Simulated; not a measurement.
# SbZn, PBE: a self-consistent calculation at fixed positions

Program: an electronic-structure code (development build), plane waves with its own PAW datasets. The cell is a known structure type with other elements put in, at an estimated volume. It was generated, and needn't be a real material.

## Input

Lengths are in Å, energies in eV and positions fractional. Keys for the starting density, mixing and convergence are left out.

```yaml
crystal:
  lattice:
    - [0.0, 2.82373, 2.82373]
    - [2.82373, 0.0, 2.82373]
    - [2.82373, 2.82373, 0.0]
  atoms:
    - { symbol: Sb, position: [0.0, 0.0, 0.0] }
    - { symbol: Zn, position: [0.5, 0.5, 0.5] }
kpoints:
  mp_grid: { grid: [6, 6, 6], shift: [0.0, 0.0, 0.0] }
magnetization:
  spin_polarized: false
scf:
  occupations: { method: fermi_dirac, width: 0.0585 }
  lower_state_search: "off"
hamiltonian:
  pseudopotentials: { kind: paw }
  xc: pbe
basis:
  ecutwfc: 420
```

## Result

- Free energy: -9803.2938 eV per cell, -4901.6469 eV per atom (its zero depends on the PAW datasets)
- Energy extrapolated to zero smearing: -9803.2830 eV per cell
- Valence electrons: 27
- k-points at the start of the run: 16
- Spin: not polarised

Electrons near each atom are the smooth valence density's integral over a sphere (radii in Å: Sb 1.40, Zn 1.40). The spheres may overlap, only waves up to 11 Å⁻¹ are summed, and the values aren't ionic charges.

| Atom | Electrons |
|---|---|
| Sb 1 | 13.06 |
| Zn 2 | 11.15 |

Long-wave Fourier components of the smooth valence density, as its integral over the cell times exp(-iG·r), in electrons:

| h k l | d, Å | Re | Im |
|---|---|---|---|
| 0 1 0 | 3.261 | 0.67 | 0.00 |
| 1 0 0 | 3.261 | 0.67 | 0.00 |
| 0 0 1 | 3.261 | 0.67 | 0.00 |
| 1 1 1 | 3.261 | 0.67 | 0.00 |
| 0 1 1 | 2.824 | 16.5 | 0.00 |
| 1 0 1 | 2.824 | 16.5 | 0.00 |
| 1 1 0 | 2.824 | 16.5 | 0.00 |
| 1 -1 0 | 1.997 | 12.2 | 0.00 |
| 0 1 -1 | 1.997 | 12.2 | 0.00 |
| 1 0 -1 | 1.997 | 12.2 | 0.00 |
| 1 2 1 | 1.997 | 12.2 | 0.00 |
| 2 1 1 | 1.997 | 12.2 | 0.00 |
| 1 1 2 | 1.997 | 12.2 | 0.00 |
| 0 2 1 | 1.703 | -0.77 | 0.00 |

This state isn't known to be the ground state.
